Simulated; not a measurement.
# Ta2O7SrLi2, PBEsol: a self-consistent calculation at fixed positions

Program: an electronic-structure code (development build), plane waves with its own PAW datasets. The cell is disordered. It was generated, and needn't be a real material.

## Input

Lengths are in Å, energies in eV and positions fractional. Keys for the starting density, mixing and convergence are left out.

```yaml
crystal:
  lattice:
    - [5.159372, -0.217754, -0.271604]
    - [-0.539489, 5.147694, -0.095167]
    - [-0.260951, 0.057556, 5.411225]
  atoms:
    - { symbol: Ta, position: [0.526042, 0.145906, 0.090485] }
    - { symbol: Ta, position: [0.146823, 0.050915, 0.646685] }
    - { symbol: O, position: [0.569727, 0.172407, 0.520014] }
    - { symbol: O, position: [0.86949, 0.963088, 0.954174] }
    - { symbol: O, position: [0.408767, 0.742275, 0.879078] }
    - { symbol: O, position: [0.137856, 0.495371, 0.641648] }
    - { symbol: O, position: [0.429341, 0.425155, 0.597546] }
    - { symbol: O, position: [0.617829, 0.949887, 0.733985] }
    - { symbol: Sr, position: [0.070528, 0.463906, 0.087522] }
    - { symbol: O, position: [0.865936, 0.316272, 0.462981] }
    - { symbol: Li, position: [0.79203, 0.627966, 0.664518] }
    - { symbol: Li, position: [0.442497, 0.769439, 0.412137] }
kpoints:
  mp_grid: { grid: [4, 4, 4], shift: [0.0, 0.0, 0.5] }
magnetization:
  spin_polarized: false
scf:
  occupations: { method: fermi_dirac }
  lower_state_search: "off"
hamiltonian:
  pseudopotentials: { kind: paw }
  xc: pbesol
basis:
  ecutwfc: 420
```

## Result

- Free energy: -27417.0860 eV per cell, -2284.7572 eV per atom (its zero depends on the PAW datasets)
- Energy extrapolated to zero smearing: -27416.9572 eV per cell
- Valence electrons: 84
- k-points at the start of the run: 32
- Spin: not polarised

Electrons near each atom are the smooth valence density's integral over a sphere (radii in Å: Ta 1.40, O 0.95, Sr 1.40, Li 1.40). The spheres may overlap, only waves up to 11 Å⁻¹ are summed, and the values aren't ionic charges.

| Atom | Electrons |
|---|---|
| Ta 1 | 11.03 |
| Ta 2 | 11.02 |
| O 3 | 5.64 |
| O 4 | 5.55 |
| O 5 | 5.53 |
| O 6 | 5.59 |
| O 7 | 5.59 |
| O 8 | 5.61 |
| Sr 9 | 8.24 |
| O 10 | 5.59 |
| Li 11 | 3.48 |
| Li 12 | 3.29 |

Long-wave Fourier components of the smooth valence density, as its integral over the cell times exp(-iG·r), in electrons:

| h k l | d, Å | Re | Im |
|---|---|---|---|
| 0 0 1 | 5.389 | -4.20 | 16.9 |
| 0 1 0 | 5.121 | 7.23 | -12.5 |
| 1 0 0 | 5.090 | -6.23 | -3.60 |
| 1 -1 0 | 3.906 | -11.3 | 6.93 |
| 1 0 -1 | 3.905 | -5.42 | 1.97 |
| 0 1 -1 | 3.746 | 12.0 | 2.31 |
| 0 1 1 | 3.680 | -1.01 | 12.3 |
| 1 0 1 | 3.525 | 4.17 | 1.74 |
| 1 1 0 | 3.372 | -5.25 | 7.19 |
| 1 -1 -1 | 3.265 | 1.99 | -4.71 |
| 1 -1 1 | 3.069 | -7.04 | 12.9 |
| 1 1 -1 | 2.967 | -6.52 | 5.63 |
| 1 1 1 | 2.762 | -2.66 | 7.24 |
| 0 0 2 | 2.695 | 10.5 | -15.5 |

This state isn't known to be the ground state.
